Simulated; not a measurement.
# Hf7O16, PBE +U: a self-consistent calculation at fixed positions

Program: an electronic-structure code (development build), plane waves with its own PAW datasets. The cell is a crystal's, with a point defect. It was generated, and needn't be a real material.

## Input

Lengths are in Å, energies in eV and positions fractional. Keys for the starting density, mixing and convergence are left out.

```yaml
crystal:
  lattice:
    - [0.0, 5.13434964, 5.13434964]
    - [5.13434964, 0.0, 5.13434964]
    - [5.13434964, 5.13434964, 0.0]
  atoms:
    - { symbol: Hf, position: [0.993652558, 0.993652558, 0.518543293] }
    - { symbol: Hf, position: [0.999589565, 0.525208775, 0.999589565] }
    - { symbol: Hf, position: [0.006347442, 0.50584841, 0.481456707] }
    - { symbol: Hf, position: [0.518543293, 0.993652558, 0.993652558] }
    - { symbol: Hf, position: [0.5, 0.0, 0.5] }
    - { symbol: Hf, position: [0.481456707, 0.50584841, 0.006347442] }
    - { symbol: Hf, position: [0.5, 0.5, 0.5] }
    - { symbol: O, position: [0.127506112, 0.127506112, 0.127506112], spin: 1.0 }
    - { symbol: O, position: [0.127506112, 0.127506112, 0.617481663] }
    - { symbol: O, position: [0.127506112, 0.617481663, 0.127506112] }
    - { symbol: O, position: [0.125, 0.625, 0.625] }
    - { symbol: O, position: [0.617481663, 0.127506112, 0.127506112] }
    - { symbol: O, position: [0.625, 0.125, 0.625] }
    - { symbol: O, position: [0.625, 0.625, 0.125] }
    - { symbol: O, position: [0.625, 0.625, 0.625] }
    - { symbol: O, position: [0.375, 0.375, 0.375] }
    - { symbol: O, position: [0.375, 0.375, 0.875] }
    - { symbol: O, position: [0.375, 0.875, 0.375] }
    - { symbol: O, position: [0.382518337, 0.872493888, 0.872493888] }
    - { symbol: O, position: [0.875, 0.375, 0.375] }
    - { symbol: O, position: [0.872493888, 0.382518337, 0.872493888], spin: 1.0 }
    - { symbol: O, position: [0.872493888, 0.872493888, 0.382518337] }
    - { symbol: O, position: [0.872493888, 0.872493888, 0.872493888] }
kpoints:
  mp_grid: { grid: [3, 3, 3], shift: [0.0, 0.0, 0.0] }
magnetization:
  spin_polarized: true
scf:
  occupations: { method: gaussian, width: 0.0678 }
hamiltonian:
  pseudopotentials: { kind: paw }
  xc: pbe
  hubbard:
    projectors: all-electron-ortho-atomic
    sites: [{ species: O, l: p, u_eff: 5.38 }]
basis:
  ecutwfc: 420
total_charge: -2
```

## Result

- Free energy: -119093.8906 eV per cell, -5177.9952 eV per atom (its zero depends on the PAW datasets)
- Energy extrapolated to zero smearing: -119093.8906 eV per cell
- Valence electrons: 280
- k-points at the start of the run: 10
- Spin: collinear

Electrons near each atom are the smooth valence density's integral over a sphere (radii in Å: Hf 1.40, O 0.95). The spheres may overlap, only waves up to 11 Å⁻¹ are summed, and the values aren't ionic charges. The spin moments are the program's own, from other spheres that don't overlap.

| Atom | Electrons | Spin moment, μB |
|---|---|---|
| Hf 1 | 24.02 | -0.01 |
| Hf 2 | 24.09 | 0.00 |
| Hf 3 | 24.02 | -0.01 |
| Hf 4 | 24.02 | -0.01 |
| Hf 5 | 23.97 | 0.00 |
| Hf 6 | 24.02 | -0.01 |
| Hf 7 | 23.96 | 0.00 |
| O 8 | 5.52 | 0.84 |
| O 9 | 5.80 | 0.03 |
| O 10 | 5.89 | 0.00 |
| O 11 | 5.88 | 0.02 |
| O 12 | 5.80 | 0.03 |
| O 13 | 5.90 | 0.00 |
| O 14 | 5.88 | 0.02 |
| O 15 | 5.87 | 0.02 |
| O 16 | 5.90 | 0.00 |
| O 17 | 5.88 | 0.02 |
| O 18 | 5.87 | 0.02 |
| O 19 | 5.80 | 0.03 |
| O 20 | 5.88 | 0.02 |
| O 21 | 5.52 | 0.84 |
| O 22 | 5.80 | 0.03 |
| O 23 | 5.89 | 0.00 |

Long-wave Fourier components of the smooth valence density, as its integral over the cell times exp(-iG·r), in electrons:

| h k l | d, Å | Re | Im |
|---|---|---|---|
| 0 0 1 | 5.929 | -23.3 | 0.06 |
| 0 1 0 | 5.929 | -22.9 | 7.26 |
| 1 0 0 | 5.929 | -23.3 | 0.06 |
| 1 1 1 | 5.929 | -22.9 | 7.14 |
| 0 1 1 | 5.134 | -22.9 | 10.5 |
| 1 0 1 | 5.134 | -22.9 | 0.11 |
| 1 1 0 | 5.134 | -22.9 | 10.5 |
| 0 1 -1 | 3.631 | -18.8 | -2.92 |
| 1 0 -1 | 3.631 | -18.7 | 0.00 |
| 1 1 2 | 3.631 | -18.8 | -3.11 |
| 1 -1 0 | 3.631 | -18.8 | 2.92 |
| 1 2 1 | 3.631 | -19.4 | -6.16 |
| 2 1 1 | 3.631 | -18.8 | -3.11 |
| 0 1 2 | 3.096 | -17.6 | 0.38 |

This state isn't known to be the ground state.
